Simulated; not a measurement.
# Zn6Ge3La2, a composed functional: a self-consistent calculation at fixed positions

Program: an electronic-structure code (development build), plane waves with its own PAW datasets. The cell matches entry 1533546 of the Crystallography Open Database, at 0.982 times its volume per atom.

## Input

Lengths are in Å, energies in eV and positions fractional. Keys for the starting density, mixing and convergence are left out.

```yaml
crystal:
  lattice:
    - [7.660952, 0.0, 0.0]
    - [-3.830476, 6.634582, 0.0]
    - [0.0, 0.0, 4.123844]
  atoms:
    - { symbol: Zn, position: [0.188, 0.0, 0.0] }
    - { symbol: Zn, position: [0.812, 0.812, 0.0] }
    - { symbol: Zn, position: [0.0, 0.188, 0.0] }
    - { symbol: Ge, position: [0.3775, 0.0, 0.5] }
    - { symbol: Ge, position: [0.6225, 0.6225, 0.5] }
    - { symbol: Ge, position: [0.0, 0.3775, 0.5] }
    - { symbol: La, position: [0.3333, 0.6667, 0.0] }
    - { symbol: La, position: [0.6667, 0.3333, 0.0] }
    - { symbol: Zn, position: [0.7089, 0.0, 0.5] }
    - { symbol: Zn, position: [0.2911, 0.2911, 0.5] }
    - { symbol: Zn, position: [0.0, 0.7089, 0.5] }
kpoints:
  mp_grid: { grid: [3, 3, 5], shift: [0.0, 0.0, 0.5] }
magnetization:
  spin_polarized: false
scf:
  occupations: { method: fermi_dirac, width: 0.0713 }
  lower_state_search: "off"
hamiltonian:
  pseudopotentials: { kind: paw }
  xc: { exchange: { rpbe: 0.71, rpw86: 0.29 }, correlation: lyp }
basis:
  ecutwfc: 420
```

## Result

- Free energy: -45453.5319 eV per cell, -4132.1393 eV per atom (its zero depends on the PAW datasets)
- Energy extrapolated to zero smearing: -45453.5102 eV per cell
- Valence electrons: 136
- k-points at the start of the run: 12
- Spin: not polarised

Electrons near each atom are the smooth valence density's integral over a sphere (radii in Å: Zn 1.40, Ge 1.40, La 1.40). The spheres may overlap, only waves up to 11 Å⁻¹ are summed, and the values aren't ionic charges.

| Atom | Electrons |
|---|---|
| Zn 1 | 11.50 |
| Zn 2 | 11.50 |
| Zn 3 | 11.50 |
| Ge 4 | 13.25 |
| Ge 5 | 13.25 |
| Ge 6 | 13.25 |
| La 7 | 8.30 |
| La 8 | 8.30 |
| Zn 9 | 11.30 |
| Zn 10 | 11.30 |
| Zn 11 | 11.30 |

Long-wave Fourier components of the smooth valence density, as its integral over the cell times exp(-iG·r), in electrons:

| h k l | d, Å | Re | Im |
|---|---|---|---|
| 1 0 0 | 6.635 | 10.5 | 0.00 |
| 0 1 0 | 6.635 | 10.5 | 0.00 |
| 1 -1 0 | 6.635 | 10.5 | 0.00 |
| 0 0 1 | 4.124 | -21.6 | 0.00 |
| 1 1 0 | 3.830 | -16.7 | -14.2 |
| 1 -2 0 | 3.830 | -16.7 | -14.2 |
| 2 -1 0 | 3.830 | -16.7 | 14.2 |
| 1 0 1 | 3.502 | 11.3 | 0.00 |
| 1 0 -1 | 3.502 | 11.3 | 0.00 |
| 0 1 1 | 3.502 | 11.3 | 0.00 |
| 0 1 -1 | 3.502 | 11.3 | 0.00 |
| 1 -1 1 | 3.502 | 11.3 | 0.00 |
| 1 -1 -1 | 3.502 | 11.3 | 0.00 |
| 2 0 0 | 3.317 | -4.13 | 0.00 |

This state isn't known to be the ground state.
